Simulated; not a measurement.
# GeRbBr3, r2SCAN: a self-consistent calculation at fixed positions

Program: an electronic-structure code (development build), plane waves with its own PAW datasets. The cell is a known structure type with other elements put in, at an estimated volume. It was generated, and needn't be a real material.

## Input

Lengths are in Å, energies in eV and positions fractional. Keys for the starting density, mixing and convergence are left out.

```yaml
crystal:
  lattice:
    - [5.665968, 0.0, 0.0]
    - [0.0, 5.665968, 0.0]
    - [0.0, 0.0, 5.665968]
  atoms:
    - { symbol: Ge, position: [0.0, 0.0, 0.0] }
    - { symbol: Rb, position: [0.5, 0.5, 0.5] }
    - { symbol: Br, position: [0.5, 0.0, 0.0] }
    - { symbol: Br, position: [0.0, 0.5, 0.0] }
    - { symbol: Br, position: [0.0, 0.0, 0.5] }
kpoints:
  mp_grid: { grid: [3, 3, 3], shift: [0.0, 0.0, 0.0] }
magnetization:
  spin_polarized: false
scf:
  occupations: { method: fermi_dirac, width: 0.0102 }
  lower_state_search: "off"
hamiltonian:
  pseudopotentials: { kind: paw }
  xc: r2scan
basis:
  ecutwfc: 500
```

## Result

- Free energy: -15965.3703 eV per cell, -3193.0741 eV per atom (its zero depends on the PAW datasets)
- Energy extrapolated to zero smearing: -15965.3703 eV per cell
- Valence electrons: 44
- k-points at the start of the run: 4
- Spin: not polarised

Electrons near each atom are the smooth valence density's integral over a sphere (radii in Å: Ge 1.40, Rb 1.40, Br 1.40). The spheres may overlap, only waves up to 11 Å⁻¹ are summed, and the values aren't ionic charges.

| Atom | Electrons |
|---|---|
| Ge 1 | 12.34 |
| Rb 2 | 7.47 |
| Br 3 | 6.04 |
| Br 4 | 6.04 |
| Br 5 | 6.04 |

Long-wave Fourier components of the smooth valence density, as the integral over the cell of the density times exp(-iG·r), in electrons:

| h k l | d, Å | Re | Im |
|---|---|---|---|
| 0 0 1 | 5.666 | 10.8 | 0.00 |
| 0 1 0 | 5.666 | 10.8 | 0.00 |
| 1 0 0 | 5.666 | 10.8 | 0.00 |
| 0 1 1 | 4.006 | 12.1 | 0.00 |
| 0 1 -1 | 4.006 | 12.1 | 0.00 |
| 1 0 1 | 4.006 | 12.1 | 0.00 |
| 1 0 -1 | 4.006 | 12.1 | 0.00 |
| 1 1 0 | 4.006 | 12.1 | 0.00 |
| 1 -1 0 | 4.006 | 12.1 | 0.00 |
| 1 1 1 | 3.271 | -4.63 | 0.00 |
| 1 1 -1 | 3.271 | -4.63 | 0.00 |
| 1 -1 1 | 3.271 | -4.63 | 0.00 |
| 1 -1 -1 | 3.271 | -4.63 | 0.00 |
| 0 0 2 | 2.833 | 20.7 | 0.00 |

This state isn't known to be the ground state.
